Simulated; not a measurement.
# F6Br2, r2SCAN with spin-orbit coupling: a self-consistent calculation at fixed positions

Program: an electronic-structure code (development build), plane waves with its own PAW datasets. The cell is strained, with displaced atoms. It was generated, and needn't be a real material.

## Input

Lengths are in Å, energies in eV and positions fractional. Keys for the starting density, mixing and convergence are left out.

```yaml
crystal:
  lattice:
    - [2.693857, 3.556078, 0.015015]
    - [2.635297, -3.513471, 0.028808]
    - [-0.054616, 0.012507, -6.405314]
  atoms:
    - { symbol: F, position: [0.113666, 0.866151, 0.988908] }
    - { symbol: F, position: [0.887886, 0.124711, 0.561767] }
    - { symbol: F, position: [0.516093, 0.396075, 0.769631] }
    - { symbol: F, position: [0.428963, 0.577159, 0.251155] }
    - { symbol: F, position: [0.25585, 0.733118, 0.7242] }
    - { symbol: F, position: [0.824654, 0.255718, 0.196639] }
    - { symbol: Br, position: [0.412731, 0.642518, 0.996713] }
    - { symbol: Br, position: [0.670221, 0.329969, 0.423645] }
kpoints:
  mp_grid: { grid: [4, 4, 3], shift: [0.0, 0.5, 0.5] }
magnetization:
  noncollinear: true
  spin_orbit: true
scf:
  occupations: { method: fermi_dirac, width: 0.0107 }
hamiltonian:
  pseudopotentials: { kind: paw_fr }
  xc: r2scan
basis:
  ecutwfc: 500
```

## Result

- Free energy: -10422.6930 eV per cell, -1302.8366 eV per atom (its zero depends on the PAW datasets)
- Energy extrapolated to zero smearing: -10422.6930 eV per cell
- Valence electrons: 56
- k-points at the start of the run: 24
- Spin: spinor wavefunctions, with every site's spin moment under 0.01 μB

Electrons near each atom are the smooth valence density's integral over a sphere (radii in Å: F 0.96, Br 1.40). The spheres may overlap, only waves up to 11 Å⁻¹ are summed, and the values aren't ionic charges.

| Atom | Electrons |
|---|---|
| F 1 | 6.68 |
| F 2 | 6.69 |
| F 3 | 6.69 |
| F 4 | 6.89 |
| F 5 | 6.70 |
| F 6 | 6.77 |
| Br 7 | 7.26 |
| Br 8 | 7.08 |

Long-wave Fourier components of the smooth valence density, as its integral over the cell times exp(-iG·r), in electrons:

| h k l | d, Å | Re | Im |
|---|---|---|---|
| 0 0 1 | 6.405 | 3.03 | 1.20 |
| 1 0 0 | 4.289 | -5.20 | -1.54 |
| 0 1 0 | 4.222 | -7.16 | -0.87 |
| 1 0 -1 | 3.582 | -8.72 | -8.27 |
| 0 1 -1 | 3.551 | 4.09 | 7.31 |
| 1 0 1 | 3.545 | 6.98 | -9.44 |
| 1 -1 0 | 3.534 | -4.08 | 4.30 |
| 0 1 1 | 3.500 | -6.14 | 12.3 |
| 0 0 2 | 3.202 | -6.62 | -4.43 |
| 1 -1 1 | 3.100 | 7.81 | -4.79 |
| 1 -1 -1 | 3.089 | -5.65 | -6.33 |
| 1 1 0 | 2.664 | 32.1 | 0.05 |
| 1 0 -2 | 2.580 | 9.53 | 7.54 |
| 0 1 -2 | 2.571 | 15.2 | 5.02 |

This state isn't known to be the ground state.
